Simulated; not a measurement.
# Fe2I4, a composed functional: a self-consistent calculation at fixed positions

Program: an electronic-structure code (development build), plane waves with its own PAW datasets. The cell is a crystal's, with a point defect. It was generated, and needn't be a real material.

## Input

Lengths are in Å, energies in eV and positions fractional. Keys for the starting density, mixing and convergence are left out.

```yaml
crystal:
  lattice:
    - [6.081024, 3.434848, 0.014208]
    - [-1.975377, 3.345421, -0.046713]
    - [0.050893, -0.060739, 6.622954]
  atoms:
    - { symbol: Fe, position: [0.987576, 0.970746, 0.990944] }
    - { symbol: I, position: [0.478591, 0.493103, 0.996125] }
    - { symbol: Fe, position: [0.15748, 0.447441, 0.276483] }
    - { symbol: I, position: [0.640431, 0.003811, 0.264531] }
    - { symbol: I, position: [0.336143, 0.985441, 0.753354] }
    - { symbol: I, position: [0.824155, 0.543561, 0.742021] }
kpoints:
  mp_grid: { grid: [3, 5, 3], shift: [0.5, 0.5, 0.5] }
magnetization:
  spin_polarized: false
scf:
  occupations: { method: methfessel_paxton, width: 0.2044 }
  lower_state_search: "off"
hamiltonian:
  pseudopotentials: { kind: paw }
  xc: { exchange: { rpw86: 0.13, slater: 0.87 }, correlation: lyp }
basis:
  ecutwfc: 420
```

## Result

- Free energy: -38108.7527 eV per cell, -6351.4588 eV per atom (its zero depends on the PAW datasets)
- Energy extrapolated to zero smearing: -38108.7381 eV per cell
- Valence electrons: 100
- k-points at the start of the run: 23
- Spin: not polarised

Electrons near each atom are the smooth valence density's integral over a sphere (radii in Å: Fe 1.40, I 1.40). The spheres may overlap, only waves up to 11 Å⁻¹ are summed, and the values aren't ionic charges.

| Atom | Electrons |
|---|---|
| Fe 1 | 15.16 |
| I 2 | 15.21 |
| Fe 3 | 14.90 |
| I 4 | 15.07 |
| I 5 | 15.11 |
| I 6 | 15.08 |

Long-wave Fourier components of the smooth valence density, as its integral over the cell times exp(-iG·r), in electrons:

| h k l | d, Å | Re | Im |
|---|---|---|---|
| 1 0 0 | 6.983 | -2.49 | -0.99 |
| 0 0 1 | 6.622 | 25.4 | 1.62 |
| 1 0 1 | 4.814 | -1.95 | -0.02 |
| 1 0 -1 | 4.796 | 1.15 | -1.35 |
| 0 1 0 | 3.884 | 0.93 | 1.79 |
| 2 0 0 | 3.491 | 3.89 | 1.58 |
| 1 -1 0 | 3.422 | 4.19 | -0.03 |
| 0 1 -1 | 3.385 | 10.7 | 1.25 |
| 1 1 0 | 3.367 | -6.09 | 3.10 |
| 0 1 1 | 3.316 | -5.64 | 3.31 |
| 0 0 2 | 3.311 | -21.1 | 6.98 |
| 2 0 1 | 3.093 | -15.7 | 3.38 |
| 2 0 -1 | 3.084 | 60.5 | 10.5 |
| 1 -1 1 | 3.069 | 59.7 | -0.12 |

This state isn't known to be the ground state.
